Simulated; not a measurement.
# Al4Au2Ge2Ni, PBE: a self-consistent calculation at fixed positions

Program: an electronic-structure code (development build), plane waves with its own PAW datasets. The cell is disordered. It was generated, and needn't be a real material.

## Input

Lengths are in Å, energies in eV and positions fractional. Keys for the starting density, mixing and convergence are left out.

```yaml
crystal:
  lattice:
    - [5.749807, -0.032799, -1.165328]
    - [1.426655, 5.680442, -0.830315]
    - [0.886169, -0.52665, 4.941309]
  atoms:
    - { symbol: Al, position: [0.02208, 0.350968, 0.944508] }
    - { symbol: Al, position: [0.774238, 0.20992, 0.539795] }
    - { symbol: Al, position: [0.658911, 0.635796, 0.306724] }
    - { symbol: Al, position: [0.086576, 0.769934, 0.696652] }
    - { symbol: Au, position: [0.693584, 0.101524, 0.017075] }
    - { symbol: Au, position: [0.381123, 0.043683, 0.618753] }
    - { symbol: Ge, position: [0.133335, 0.983673, 0.185112] }
    - { symbol: Ge, position: [0.561821, 0.635588, 0.805084] }
    - { symbol: Ni, position: [0.325563, 0.40621, 0.335872] }
kpoints:
  mp_grid: { grid: [3, 3, 4], shift: [0.5, 0.0, 0.0] }
magnetization:
  spin_polarized: false
scf:
  occupations: { method: fermi_dirac }
  lower_state_search: "off"
hamiltonian:
  pseudopotentials: { kind: paw }
  xc: pbe
basis:
  ecutwfc: 420
```

## Result

- Free energy: -42876.8943 eV per cell, -4764.0994 eV per atom (its zero depends on the PAW datasets)
- Energy extrapolated to zero smearing: -42876.8157 eV per cell
- Valence electrons: 96
- k-points at the start of the run: 19
- Spin: not polarised

Electrons near each atom are the smooth valence density's integral over a sphere (radii in Å: Al 1.40, Au 1.40, Ge 1.40, Ni 1.38). The spheres may overlap, only waves up to 11 Å⁻¹ are summed, and the values aren't ionic charges.

| Atom | Electrons |
|---|---|
| Al 1 | 2.04 |
| Al 2 | 2.17 |
| Al 3 | 2.02 |
| Al 4 | 1.98 |
| Au 5 | 17.94 |
| Au 6 | 17.96 |
| Ge 7 | 12.95 |
| Ge 8 | 12.94 |
| Ni 9 | 17.37 |

Long-wave Fourier components of the smooth valence density, as its integral over the cell times exp(-iG·r), in electrons:

| h k l | d, Å | Re | Im |
|---|---|---|---|
| 1 0 0 | 5.664 | -25.7 | -12.8 |
| 0 1 0 | 5.603 | 17.6 | -12.9 |
| 0 0 1 | 4.948 | 3.46 | -3.60 |
| 1 1 0 | 4.629 | 2.27 | 3.43 |
| 0 1 -1 | 4.133 | 21.2 | -1.22 |
| 1 0 1 | 3.784 | -7.45 | 8.74 |
| 1 0 -1 | 3.672 | 20.0 | 38.1 |
| 1 1 -1 | 3.639 | -3.60 | 13.3 |
| 1 -1 0 | 3.549 | 9.60 | -0.58 |
| 0 1 1 | 3.393 | -2.72 | 4.02 |
| 1 1 1 | 3.170 | 34.2 | -7.19 |
| 1 -1 1 | 3.102 | -4.02 | -2.16 |
| 2 1 0 | 2.842 | 6.05 | 5.33 |
| 2 0 0 | 2.832 | -9.59 | -1.79 |

This state isn't known to be the ground state.
